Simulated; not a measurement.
# Fe4, PBE: a self-consistent calculation at fixed positions

Program: an electronic-structure code (development build), plane waves with its own PAW datasets. The cell is disordered. It was generated, and needn't be a real material.

## Input

Lengths are in Å, energies in eV and positions fractional. Keys for the starting density, mixing and convergence are left out.

```yaml
crystal:
  lattice:
    - [4.147923, 0.149186, 0.22935]
    - [0.192381, 4.143796, 0.58294]
    - [-0.306335, 0.212741, 3.115102]
  atoms:
    - { symbol: Fe, position: [0.994161, 0.07288, 0.557048] }
    - { symbol: Fe, position: [0.427338, 0.699779, 0.39522] }
    - { symbol: Fe, position: [0.857646, 0.555134, 0.95681] }
    - { symbol: Fe, position: [0.385846, 0.260783, 0.010801] }
kpoints:
  mp_grid: { grid: [4, 5, 6], shift: [0.5, 0.5, 0.0] }
magnetization:
  spin_polarized: false
scf:
  occupations: { method: cold, width: 0.187 }
  lower_state_search: "off"
hamiltonian:
  pseudopotentials: { kind: paw }
  xc: pbe
basis:
  ecutwfc: 420
```

## Result

- Free energy: -17918.5294 eV per cell, -4479.6323 eV per atom (its zero depends on the PAW datasets)
- Energy extrapolated to zero smearing: -17918.5225 eV per cell
- Valence electrons: 64
- k-points at the start of the run: 60
- Spin: not polarised

Electrons near each atom are the smooth valence density's integral over a sphere (radii in Å: Fe 1.40). The spheres may overlap, only waves up to 11 Å⁻¹ are summed, and the values aren't ionic charges.

| Atom | Electrons |
|---|---|
| Fe 1 | 15.67 |
| Fe 2 | 15.79 |
| Fe 3 | 15.83 |
| Fe 4 | 15.89 |

Long-wave Fourier components of the smooth valence density, as its integral over the cell times exp(-iG·r), in electrons:

| h k l | d, Å | Re | Im |
|---|---|---|---|
| 1 0 0 | 4.133 | -0.34 | -3.74 |
| 0 1 0 | 4.083 | -5.57 | -1.98 |
| 0 0 1 | 3.068 | 2.70 | -0.70 |
| 1 1 0 | 3.061 | 1.75 | -9.87 |
| 1 -1 0 | 2.771 | 12.3 | -2.03 |
| 0 1 1 | 2.738 | -10.7 | -8.10 |
| 1 0 -1 | 2.537 | 1.64 | -7.24 |
| 1 0 1 | 2.396 | -8.91 | 15.0 |
| 1 1 1 | 2.296 | -27.7 | 8.97 |
| 1 -1 -1 | 2.268 | -9.03 | -29.0 |
| 0 1 -1 | 2.242 | -19.9 | -11.7 |
| 2 0 0 | 2.067 | 13.1 | 24.4 |
| 1 1 -1 | 2.057 | -23.4 | 13.2 |
| 0 2 0 | 2.042 | -3.54 | -16.0 |

This state isn't known to be the ground state.
